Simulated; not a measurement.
# Co3SiS4, PBE +U: a self-consistent calculation at fixed positions

Program: an electronic-structure code (development build), plane waves with its own PAW datasets. The cell is a known structure type with other elements put in, at an estimated volume. It was generated, and needn't be a real material.

## Input

Lengths are in Å, energies in eV and positions fractional. Keys for the starting density, mixing and convergence are left out.

```yaml
crystal:
  lattice:
    - [0.0, 5.12765374, 0.0]
    - [5.12765374, 0.0, 0.0]
    - [2.56382637, 2.56382637, -5.12003544]
  atoms:
    - { symbol: Co, position: [0.5, 0.5, 0.0], spin: 3.0 }
    - { symbol: Co, position: [0.75, 0.25, 0.5], spin: -3.0 }
    - { symbol: Co, position: [0.25, 0.75, 0.5], spin: 3.0 }
    - { symbol: Si, position: [0.0, 0.0, 0.0] }
    - { symbol: S, position: [0.387, 0.387, 0.736] }
    - { symbol: S, position: [0.613, 0.123, 0.264] }
    - { symbol: S, position: [0.877, 0.877, 0.736] }
    - { symbol: S, position: [0.123, 0.613, 0.264] }
kpoints:
  mp_grid: { grid: [4, 4, 4], shift: [0.0, 0.0, 0.5] }
magnetization:
  spin_polarized: true
scf:
  occupations: { method: fermi_dirac }
hamiltonian:
  pseudopotentials: { kind: paw }
  xc: pbe
  hubbard:
    projectors: all-electron-ortho-atomic
    sites:
      - { species: Co, l: d, u_eff: 2.57 }
      - { species: S, l: p, u_eff: 0.0 }
    v: [{ species: [Co, S], l: [d, p], v: 0.88, r_cut: 2.615 }]
total_charge: 2
basis:
  ecutwfc: 420
```

## Result

- Free energy: -19641.1219 eV per cell, -2455.1402 eV per atom (its zero depends on the PAW datasets)
- Energy extrapolated to zero smearing: -19641.1207 eV per cell
- Valence electrons: 77
- k-points at the start of the run: 12
- Spin: collinear
- Total spin moment of the cell: about 3.0 μB

Electrons near each atom are the smooth valence density's integral over a sphere (radii in Å: Co 1.39, Si 1.40, S 1.32). The spheres may overlap, only waves up to 11 Å⁻¹ are summed, and the values aren't ionic charges. The spin moments are the program's own, from other spheres that don't overlap.

| Atom | Electrons | Spin moment, μB |
|---|---|---|
| Co 1 | 16.60 | 2.23 |
| Co 2 | 16.85 | -1.97 |
| Co 3 | 16.84 | 2.12 |
| Si 4 | 3.26 | 0.02 |
| S 5 | 5.54 | 0.04 |
| S 6 | 5.54 | 0.04 |
| S 7 | 5.54 | 0.04 |
| S 8 | 5.54 | 0.04 |

Long-wave Fourier components of the smooth valence density, as its integral over the cell times exp(-iG·r), in electrons:

| h k l | d, Å | Re | Im |
|---|---|---|---|
| 0 0 1 | 5.120 | -14.2 | 0.00 |
| 0 1 0 | 4.585 | -12.8 | -0.01 |
| 0 1 1 | 4.585 | -12.8 | 0.01 |
| 1 0 0 | 4.585 | -12.8 | 0.01 |
| 1 0 1 | 4.585 | -12.8 | -0.01 |
| 1 -1 0 | 3.626 | -12.2 | 0.00 |
| 1 1 1 | 3.626 | -12.2 | 0.00 |
| 1 1 2 | 2.959 | 38.1 | -10.2 |
| 1 -1 1 | 2.959 | 38.1 | 10.2 |
| 1 -1 -1 | 2.959 | 38.1 | -10.2 |
| 1 1 0 | 2.959 | 38.1 | 10.2 |
| 0 1 2 | 2.841 | -11.2 | -0.01 |
| 1 0 2 | 2.841 | -11.2 | 0.01 |
| 0 1 -1 | 2.841 | -11.2 | 0.01 |

This state isn't known to be the ground state.
